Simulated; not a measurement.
# As2OsNa5, PBE: a self-consistent calculation at fixed positions

Program: an electronic-structure code (development build), plane waves with its own PAW datasets. The cell is a crystal's, with a point defect. It was generated, and needn't be a real material.

## Input

Lengths are in Å, energies in eV and positions fractional. Keys for the starting density, mixing and convergence are left out.

```yaml
crystal:
  lattice:
    - [4.774942, 0.060083, -0.002866]
    - [-2.335437, 4.145456, -0.008568]
    - [-0.005006, -0.020175, 8.541654]
  atoms:
    - { symbol: As, position: [0.321511, 0.678813, 0.255509] }
    - { symbol: As, position: [0.700127, 0.316607, 0.75025] }
    - { symbol: Os, position: [0.957748, 0.930926, 0.253338] }
    - { symbol: Na, position: [0.017697, 0.03721, 0.750451] }
    - { symbol: Na, position: [0.339174, 0.708869, 0.558457] }
    - { symbol: Na, position: [0.676373, 0.334623, 0.051993] }
    - { symbol: Na, position: [0.34086, 0.683856, 0.953244] }
    - { symbol: Na, position: [0.57258, 0.272456, 0.417746] }
kpoints:
  mp_grid: { grid: [4, 4, 2], shift: [0.0, 0.0, 0.5] }
magnetization:
  spin_polarized: false
scf:
  occupations: { method: fermi_dirac }
  lower_state_search: "off"
hamiltonian:
  pseudopotentials: { kind: paw }
  xc: pbe
basis:
  ecutwfc: 420
```

## Result

- Free energy: -28527.1409 eV per cell, -3565.8926 eV per atom (its zero depends on the PAW datasets)
- Energy extrapolated to zero smearing: -28527.0428 eV per cell
- Valence electrons: 91
- k-points at the start of the run: 16
- Spin: not polarised

Electrons near each atom are the smooth valence density's integral over a sphere (radii in Å: As 1.40, Os 1.40, Na 1.40). The spheres may overlap, only waves up to 11 Å⁻¹ are summed, and the values aren't ionic charges.

| Atom | Electrons |
|---|---|
| As 1 | 14.09 |
| As 2 | 14.09 |
| Os 3 | 14.53 |
| Na 4 | 8.47 |
| Na 5 | 8.38 |
| Na 6 | 8.44 |
| Na 7 | 8.38 |
| Na 8 | 8.42 |

Long-wave Fourier components of the smooth valence density, as its integral over the cell times exp(-iG·r), in electrons:

| h k l | d, Å | Re | Im |
|---|---|---|---|
| 0 0 1 | 8.542 | 0.10 | -7.64 |
| 0 0 2 | 4.271 | -22.2 | 2.45 |
| 1 0 0 | 4.190 | -8.08 | 0.51 |
| 0 1 0 | 4.175 | -1.86 | 3.17 |
| 1 -1 0 | 4.100 | -13.0 | -1.58 |
| 1 0 -1 | 3.767 | 12.5 | 3.95 |
| 0 1 -1 | 3.758 | -21.0 | 2.23 |
| 1 0 1 | 3.757 | -7.65 | 3.18 |
| 0 1 1 | 3.744 | 13.6 | -2.90 |
| 1 -1 1 | 3.698 | 3.91 | -4.91 |
| 1 -1 -1 | 3.694 | -5.81 | 6.49 |
| 1 0 -2 | 2.996 | -19.8 | -1.88 |
| 0 1 -2 | 2.992 | -15.2 | -1.13 |
| 1 0 2 | 2.986 | -17.8 | -7.60 |

This state isn't known to be the ground state.
